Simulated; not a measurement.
# Pr2Cs2Cd2Se6, r2SCAN: a self-consistent calculation at fixed positions

Program: an electronic-structure code (development build), plane waves with its own PAW datasets. The cell is strained, with displaced atoms. It was generated, and needn't be a real material.

## Input

Lengths are in Å, energies in eV and positions fractional. Keys for the starting density, mixing and convergence are left out.

```yaml
crystal:
  lattice:
    - [4.418502, -0.057448, 0.050378]
    - [2.313098, -7.807568, 0.235811]
    - [-0.131255, 0.303568, -11.481147]
  atoms:
    - { symbol: Pr, position: [0.993296, 0.00239, 0.004022] }
    - { symbol: Pr, position: [0.993602, 0.03354, 0.469244] }
    - { symbol: Cs, position: [0.755373, 0.513833, 0.742631] }
    - { symbol: Cs, position: [0.264769, 0.474304, 0.237409] }
    - { symbol: Cd, position: [0.483916, 0.030369, 0.748306] }
    - { symbol: Cd, position: [0.537373, 0.946212, 0.244257] }
    - { symbol: Se, position: [0.069937, 0.865015, 0.75455] }
    - { symbol: Se, position: [0.881477, 0.130079, 0.253762] }
    - { symbol: Se, position: [0.415332, 0.242279, 0.950285] }
    - { symbol: Se, position: [0.556401, 0.750913, 0.454768] }
    - { symbol: Se, position: [0.609009, 0.738724, 0.048058] }
    - { symbol: Se, position: [0.416038, 0.261105, 0.579248] }
kpoints:
  mp_grid: { grid: [4, 3, 2], shift: [0.5, 0.5, 0.0] }
magnetization:
  spin_polarized: false
scf:
  occupations: { method: fermi_dirac, width: 0.0857 }
  lower_state_search: standard
hamiltonian:
  pseudopotentials: { kind: paw }
  xc: r2scan
basis:
  ecutwfc: 500
```

## Result

- Free energy: -74688.7937 eV per cell, -6224.0661 eV per atom (its zero depends on the PAW datasets)
- Energy extrapolated to zero smearing: -74688.5361 eV per cell
- Valence electrons: 180
- k-points at the start of the run: 12
- Spin: not polarised

Electrons near each atom are the smooth valence density's integral over a sphere (radii in Å: Pr 1.40, Cs 1.40, Cd 1.40, Se 1.40). The spheres may overlap, only waves up to 11 Å⁻¹ are summed, and the values aren't ionic charges.

| Atom | Electrons |
|---|---|
| Pr 1 | 10.34 |
| Pr 2 | 10.40 |
| Cs 3 | 6.69 |
| Cs 4 | 6.70 |
| Cd 5 | 18.78 |
| Cd 6 | 18.78 |
| Se 7 | 15.14 |
| Se 8 | 15.30 |
| Se 9 | 15.06 |
| Se 10 | 14.96 |
| Se 11 | 15.01 |
| Se 12 | 15.06 |

Long-wave Fourier components of the smooth valence density, as its integral over the cell times exp(-iG·r), in electrons:

| h k l | d, Å | Re | Im |
|---|---|---|---|
| 0 0 1 | 11.467 | 2.10 | 0.71 |
| 0 1 0 | 7.769 | 62.0 | -0.01 |
| 0 1 -1 | 6.596 | -4.52 | 3.39 |
| 0 1 1 | 6.279 | 6.84 | -0.43 |
| 0 0 2 | 5.733 | -13.9 | -2.56 |
| 0 1 -2 | 4.735 | -21.1 | -5.34 |
| 0 1 2 | 4.500 | -25.9 | 5.42 |
| 1 1 0 | 4.277 | -17.0 | 2.74 |
| 1 0 0 | 4.220 | -39.3 | 5.62 |
| 1 1 -1 | 4.055 | 10.7 | 8.19 |
| 1 0 -1 | 3.969 | -17.7 | 3.77 |
| 1 1 1 | 3.961 | -19.8 | -0.56 |
| 1 0 1 | 3.952 | 19.9 | 0.64 |
| 0 2 0 | 3.884 | -3.09 | 0.06 |

This state isn't known to be the ground state.
